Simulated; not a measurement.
# Se8Sr4Ge2, PBE: a self-consistent calculation at fixed positions

Program: an electronic-structure code (development build), plane waves with its own PAW datasets. The cell is a slab in vacuum. It was generated, and needn't be a real material.

## Input

Lengths are in Å, energies in eV and positions fractional. Keys for the starting density, mixing and convergence are left out.

```yaml
crystal:
  lattice:
    - [6.259402, 0.0, 0.0]
    - [-2.094211, -5.934057, 0.0]
    - [0.0, 0.0, 25.64024734]
  atoms:
    - { symbol: Se, position: [0.654946, 0.210701, 0.48484014] }
    - { symbol: Se, position: [0.042142, 0.495983, 0.54577236] }
    - { symbol: Se, position: [0.590032, 0.161299, 0.33432155] }
    - { symbol: Se, position: [0.089184, 0.552939, 0.68870051] }
    - { symbol: Sr, position: [0.6957, 0.340589, 0.6138113] }
    - { symbol: Sr, position: [0.340004, 0.666639, 0.42247248] }
    - { symbol: Se, position: [0.685394, 0.849761, 0.61651194] }
    - { symbol: Se, position: [0.809649, 0.714719, 0.43543001] }
    - { symbol: Ge, position: [0.297666, 0.776937, 0.61368307] }
    - { symbol: Ge, position: [0.724202, 0.286126, 0.41550253] }
    - { symbol: Se, position: [0.228164, 0.095587, 0.61643216] }
    - { symbol: Se, position: [0.126154, 0.269187, 0.4128197] }
    - { symbol: Sr, position: [0.009961, 0.020212, 0.31129949] }
    - { symbol: Sr, position: [0.981631, 0.988389, 0.53086219] }
kpoints:
  mp_grid: { grid: [3, 3, 1], shift: [0.0, 0.0, 0.0] }
magnetization:
  spin_polarized: false
scf:
  occupations: { method: fermi_dirac }
hamiltonian:
  pseudopotentials: { kind: paw }
  xc: pbe
basis:
  ecutwfc: 420
efield:
  axis: 3
  dipole_correction: true
```

## Result

- Free energy: -66526.8896 eV per cell, -4751.9207 eV per atom (its zero depends on the PAW datasets)
- Energy extrapolated to zero smearing: -66526.7938 eV per cell
- Valence electrons: 196
- k-points at the start of the run: 5
- Spin: not polarised

Electrons near each atom are the smooth valence density's integral over a sphere (radii in Å: Se 1.40, Sr 1.40, Ge 1.40). The spheres may overlap, only waves up to 11 Å⁻¹ are summed, and the values aren't ionic charges.

| Atom | Electrons |
|---|---|
| Se 1 | 15.72 |
| Se 2 | 15.09 |
| Se 3 | 15.06 |
| Se 4 | 14.86 |
| Sr 5 | 8.15 |
| Sr 6 | 8.19 |
| Se 7 | 15.12 |
| Se 8 | 15.05 |
| Ge 9 | 13.19 |
| Ge 10 | 13.90 |
| Se 11 | 15.31 |
| Se 12 | 15.25 |
| Sr 13 | 7.95 |
| Sr 14 | 8.17 |

Long-wave Fourier components of the smooth valence density, as its integral over the cell times exp(-iG·r), in electrons:

| h k l | d, Å | Re | Im |
|---|---|---|---|
| 0 0 1 | 25.640 | -149 | 7.51 |
| 0 0 2 | 12.820 | 48.1 | -8.71 |
| 0 0 3 | 8.547 | 30.1 | 0.74 |
| 0 0 4 | 6.410 | -49.0 | 13.3 |
| 0 1 0 | 5.934 | 5.06 | -18.6 |
| 1 0 0 | 5.903 | 20.5 | 11.9 |
| 0 1 1 | 5.781 | -30.3 | 3.85 |
| 0 1 -1 | 5.781 | 26.0 | 26.6 |
| 1 0 1 | 5.752 | 7.32 | -3.94 |
| 1 0 -1 | 5.752 | -36.8 | -24.1 |
| 0 1 2 | 5.385 | 28.1 | -8.50 |
| 0 1 -2 | 5.385 | -38.8 | -7.15 |
| 1 0 2 | 5.362 | -20.4 | 8.92 |
| 1 0 -2 | 5.362 | 33.1 | 25.2 |

This state isn't known to be the ground state.
